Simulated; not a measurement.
# ZnMgC2O6, PBE: a self-consistent calculation at fixed positions

Program: an electronic-structure code (development build), plane waves with its own PAW datasets. The cell is a known structure type with other elements put in, then strained and with its atoms displaced. It was generated, and needn't be a real material.

## Input

Lengths are in Å, energies in eV and positions fractional. Keys for the starting density, mixing and convergence are left out.

```yaml
crystal:
  lattice:
    - [2.303466, 3.970109, -0.010904]
    - [-2.289432, 3.962006, -0.002357]
    - [-0.014007, -2.652394, 5.018986]
  atoms:
    - { symbol: Zn, position: [0.990333, 0.00554, 0.9944] }
    - { symbol: Mg, position: [0.497142, 0.502711, 0.506427] }
    - { symbol: C, position: [0.242902, 0.239529, 0.727555] }
    - { symbol: C, position: [0.763611, 0.761554, 0.276328] }
    - { symbol: O, position: [0.763345, 0.772503, 0.84149] }
    - { symbol: O, position: [0.316009, 0.757696, 0.842443] }
    - { symbol: O, position: [0.765581, 0.307673, 0.83329] }
    - { symbol: O, position: [0.233176, 0.244326, 0.167096] }
    - { symbol: O, position: [0.691552, 0.245576, 0.166212] }
    - { symbol: O, position: [0.230615, 0.698024, 0.158827] }
kpoints:
  mp_grid: { grid: [5, 5, 4], shift: [0.0, 0.0, 0.5] }
magnetization:
  spin_polarized: false
scf:
  occupations: { method: fermi_dirac }
  lower_state_search: "off"
hamiltonian:
  pseudopotentials: { kind: paw }
  xc: pbe
basis:
  ecutwfc: 420
```

## Result

- Free energy: -9115.2776 eV per cell, -911.5278 eV per atom (its zero depends on the PAW datasets)
- Energy extrapolated to zero smearing: -9115.1789 eV per cell
- Valence electrons: 66
- k-points at the start of the run: 50
- Spin: not polarised

Electrons near each atom are the smooth valence density's integral over a sphere (radii in Å: Zn 1.40, Mg 1.40, C 1.06, O 0.95). The spheres may overlap, only waves up to 11 Å⁻¹ are summed, and the values aren't ionic charges.

| Atom | Electrons |
|---|---|
| Zn 1 | 16.80 |
| Mg 2 | 9.59 |
| C 3 | 2.84 |
| C 4 | 2.84 |
| O 5 | 5.66 |
| O 6 | 5.60 |
| O 7 | 5.67 |
| O 8 | 5.59 |
| O 9 | 5.61 |
| O 10 | 5.61 |

Long-wave Fourier components of the smooth valence density, as its integral over the cell times exp(-iG·r), in electrons:

| h k l | d, Å | Re | Im |
|---|---|---|---|
| 0 0 1 | 5.014 | 17.6 | 0.55 |
| 1 0 0 | 3.844 | 0.04 | 0.55 |
| 0 1 0 | 3.839 | -0.26 | -0.21 |
| 1 1 -1 | 3.838 | 0.20 | -0.41 |
| 1 0 -1 | 3.526 | 19.5 | 0.90 |
| 0 1 -1 | 3.508 | 19.1 | -0.16 |
| 1 1 0 | 3.503 | 19.5 | 0.40 |
| 1 1 -2 | 2.733 | 10.1 | 0.52 |
| 0 1 1 | 2.732 | 9.74 | 0.37 |
| 1 0 1 | 2.727 | 9.67 | 0.11 |
| 0 0 2 | 2.507 | 0.34 | 0.28 |
| 1 0 -2 | 2.406 | 9.04 | -0.70 |
| 0 1 -2 | 2.396 | 9.08 | -0.53 |
| 1 1 1 | 2.393 | 8.98 | 0.74 |

This state isn't known to be the ground state.
